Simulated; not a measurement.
# SnO2, r2SCAN: a self-consistent calculation at fixed positions

Program: an electronic-structure code (development build), plane waves with its own PAW datasets. The cell is a known structure type with other elements put in, then strained and with its atoms displaced. It was generated, and needn't be a real material.

## Input

Lengths are in Å, energies in eV and positions fractional. Keys for the starting density, mixing and convergence are left out.

```yaml
crystal:
  lattice:
    - [-0.000683, 2.660424, 2.654042]
    - [2.659193, -0.00501, 2.658368]
    - [2.656617, 2.662175, -0.002435]
  atoms:
    - { symbol: Sn, position: [0.999927, 0.945423, 0.028945] }
    - { symbol: O, position: [0.280344, 0.229031, 0.251397] }
    - { symbol: O, position: [0.745873, 0.716429, 0.703873] }
kpoints:
  mp_grid: { grid: [6, 6, 6], shift: [0.0, 0.0, 0.0] }
magnetization:
  spin_polarized: false
scf:
  occupations: { method: fermi_dirac }
  lower_state_search: "off"
hamiltonian:
  pseudopotentials: { kind: paw }
  xc: r2scan
basis:
  ecutwfc: 500
```

## Result

- Free energy: -7174.6380 eV per cell, -2391.5460 eV per atom (its zero depends on the PAW datasets)
- Energy extrapolated to zero smearing: -7174.6357 eV per cell
- Valence electrons: 26
- k-points at the start of the run: 112
- Spin: not polarised

Electrons near each atom are the smooth valence density's integral over a sphere (radii in Å: Sn 1.40, O 0.95). The spheres may overlap, only waves up to 11 Å⁻¹ are summed, and the values aren't ionic charges.

| Atom | Electrons |
|---|---|
| Sn 1 | 12.04 |
| O 2 | 5.65 |
| O 3 | 5.67 |

Long-wave Fourier components of the smooth valence density, as its integral over the cell times exp(-iG·r), in electrons:

| h k l | d, Å | Re | Im |
|---|---|---|---|
| 0 1 0 | 3.076 | 7.36 | 2.68 |
| 0 0 1 | 3.072 | 6.69 | -1.63 |
| 1 0 0 | 3.069 | 7.19 | 0.08 |
| 1 1 1 | 3.068 | 10.7 | 1.93 |
| 1 0 1 | 2.664 | -0.90 | -1.79 |
| 0 1 1 | 2.658 | -0.61 | -1.35 |
| 1 1 0 | 2.657 | -1.36 | 1.72 |
| 0 1 -1 | 1.884 | 9.74 | 2.64 |
| 1 -1 0 | 1.883 | 9.96 | -3.03 |
| 1 1 2 | 1.881 | 9.54 | 1.68 |
| 1 2 1 | 1.880 | 9.07 | 4.40 |
| 2 1 1 | 1.879 | 9.84 | 1.53 |
| 1 0 -1 | 1.879 | 10.2 | -0.32 |
| 1 -1 1 | 1.607 | 2.37 | -1.82 |

This state isn't known to be the ground state.
